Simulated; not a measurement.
# MoKRb2F6, PBE: a self-consistent calculation at fixed positions

Program: an electronic-structure code (development build), plane waves with its own PAW datasets. The cell matches entry 1527539 of the Crystallography Open Database, at 1.046 times its volume per atom.

## Input

Lengths are in Å, energies in eV and positions fractional. Keys for the starting density, mixing and convergence are left out.

```yaml
crystal:
  lattice:
    - [0.0, 4.523579, 4.523579]
    - [4.523579, 0.0, 4.523579]
    - [4.523579, 4.523579, 0.0]
  atoms:
    - { symbol: Mo, position: [0.0, 0.0, 0.0] }
    - { symbol: K, position: [0.5, 0.5, 0.5] }
    - { symbol: Rb, position: [0.25, 0.25, 0.25] }
    - { symbol: Rb, position: [0.75, 0.75, 0.75] }
    - { symbol: F, position: [0.773, 0.227, 0.227] }
    - { symbol: F, position: [0.227, 0.773, 0.227] }
    - { symbol: F, position: [0.227, 0.773, 0.773] }
    - { symbol: F, position: [0.773, 0.227, 0.773] }
    - { symbol: F, position: [0.227, 0.227, 0.773] }
    - { symbol: F, position: [0.773, 0.773, 0.227] }
kpoints:
  mp_grid: { grid: [4, 4, 4], shift: [0.0, 0.0, 0.0] }
magnetization:
  spin_polarized: false
scf:
  occupations: { method: fermi_dirac }
  lower_state_search: "off"
hamiltonian:
  pseudopotentials: { kind: paw }
  xc: pbe
basis:
  ecutwfc: 420
```

## Result

- Free energy: -17886.9520 eV per cell, -1788.6952 eV per atom (its zero depends on the PAW datasets)
- Energy extrapolated to zero smearing: -17886.7480 eV per cell
- Valence electrons: 83
- k-points at the start of the run: 8
- Spin: not polarised

Electrons near each atom are the smooth valence density's integral over a sphere (radii in Å: Mo 1.40, K 1.40, Rb 1.40, F 0.96). The spheres may overlap, only waves up to 11 Å⁻¹ are summed, and the values aren't ionic charges.

| Atom | Electrons |
|---|---|
| Mo 1 | 12.83 |
| K 2 | 7.96 |
| Rb 3 | 7.44 |
| Rb 4 | 7.44 |
| F 5 | 6.71 |
| F 6 | 6.71 |
| F 7 | 6.71 |
| F 8 | 6.71 |
| F 9 | 6.71 |
| F 10 | 6.71 |

Long-wave Fourier components of the smooth valence density, as its integral over the cell times exp(-iG·r), in electrons:

| h k l | d, Å | Re | Im |
|---|---|---|---|
| 0 0 1 | 5.223 | 9.57 | 0.00 |
| 0 1 0 | 5.223 | 9.57 | 0.00 |
| 1 0 0 | 5.223 | 9.57 | 0.00 |
| 1 1 1 | 5.223 | 9.57 | 0.00 |
| 0 1 1 | 4.524 | 18.2 | 0.00 |
| 1 0 1 | 4.524 | 18.2 | 0.00 |
| 1 1 0 | 4.524 | 18.2 | 0.00 |
| 0 1 -1 | 3.199 | 12.0 | 0.00 |
| 1 0 -1 | 3.199 | 12.0 | 0.00 |
| 1 1 2 | 3.199 | 12.0 | 0.00 |
| 1 2 1 | 3.199 | 12.0 | 0.00 |
| 1 -1 0 | 3.199 | 12.0 | 0.00 |
| 2 1 1 | 3.199 | 12.0 | 0.00 |
| 0 1 2 | 2.728 | 0.92 | 0.00 |

This state isn't known to be the ground state.
